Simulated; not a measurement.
# TbBi2ClO4, a composed functional: a self-consistent calculation at fixed positions

Program: an electronic-structure code (development build), plane waves with its own PAW datasets. The cell is disordered. It was generated, and needn't be a real material.

## Input

Lengths are in Å, energies in eV and positions fractional. Keys for the starting density, mixing and convergence are left out.

```yaml
crystal:
  lattice:
    - [5.409564, 0.431157, 0.203861]
    - [0.526596, 5.411009, -0.354798]
    - [-0.466581, 0.202233, 5.214768]
  atoms:
    - { symbol: Tb, position: [0.308153, 0.629782, 0.167254] }
    - { symbol: Bi, position: [0.585139, 0.287564, 0.669121] }
    - { symbol: Bi, position: [0.13074, 0.015628, 0.675144] }
    - { symbol: Cl, position: [0.788977, 0.72846, 0.467813] }
    - { symbol: O, position: [0.144509, 0.158642, 0.156848] }
    - { symbol: O, position: [0.820971, 0.391309, 0.137816] }
    - { symbol: O, position: [0.122129, 0.475977, 0.624952] }
    - { symbol: O, position: [0.520202, 0.111021, 0.154366] }
kpoints:
  mp_grid: { grid: [4, 4, 4], shift: [0.5, 0.5, 0.5] }
magnetization:
  spin_polarized: false
scf:
  occupations: { method: fermi_dirac }
  lower_state_search: standard
hamiltonian:
  pseudopotentials: { kind: paw }
  xc: { exchange: r2scan, correlation: pbe }
basis:
  ecutwfc: 500
```

## Result

- Free energy: -38117.2187 eV per cell, -4764.6523 eV per atom (its zero depends on the PAW datasets)
- Energy extrapolated to zero smearing: -38117.1102 eV per cell
- Valence electrons: 80
- k-points at the start of the run: 32
- Spin: not polarised

Electrons near each atom are the smooth valence density's integral over a sphere (radii in Å: Tb 1.40, Bi 1.40, Cl 1.28, O 0.95). The spheres may overlap, only waves up to 11 Å⁻¹ are summed, and the values aren't ionic charges.

| Atom | Electrons |
|---|---|
| Tb 1 | 16.52 |
| Bi 2 | 12.56 |
| Bi 3 | 12.63 |
| Cl 4 | 6.23 |
| O 5 | 5.35 |
| O 6 | 5.37 |
| O 7 | 5.48 |
| O 8 | 5.37 |

Long-wave Fourier components of the smooth valence density, as its integral over the cell times exp(-iG·r), in electrons:

| h k l | d, Å | Re | Im |
|---|---|---|---|
| 0 1 0 | 5.364 | -4.98 | -8.30 |
| 1 0 0 | 5.344 | -2.02 | -14.0 |
| 0 0 1 | 5.231 | -2.91 | -3.41 |
| 1 1 0 | 4.159 | 13.1 | 1.97 |
| 1 0 -1 | 3.821 | 0.08 | -11.1 |
| 0 1 -1 | 3.797 | -13.0 | -8.97 |
| 0 1 1 | 3.695 | 7.57 | 8.22 |
| 1 0 1 | 3.661 | -9.22 | -0.85 |
| 1 -1 0 | 3.498 | -4.23 | -4.97 |
| 1 1 -1 | 3.345 | 6.40 | -4.55 |
| 1 1 1 | 3.172 | 3.53 | -2.39 |
| 1 -1 -1 | 2.922 | -21.3 | -0.10 |
| 1 -1 1 | 2.894 | 6.44 | 14.4 |
| 0 2 0 | 2.682 | 1.18 | -11.8 |

This state isn't known to be the ground state.
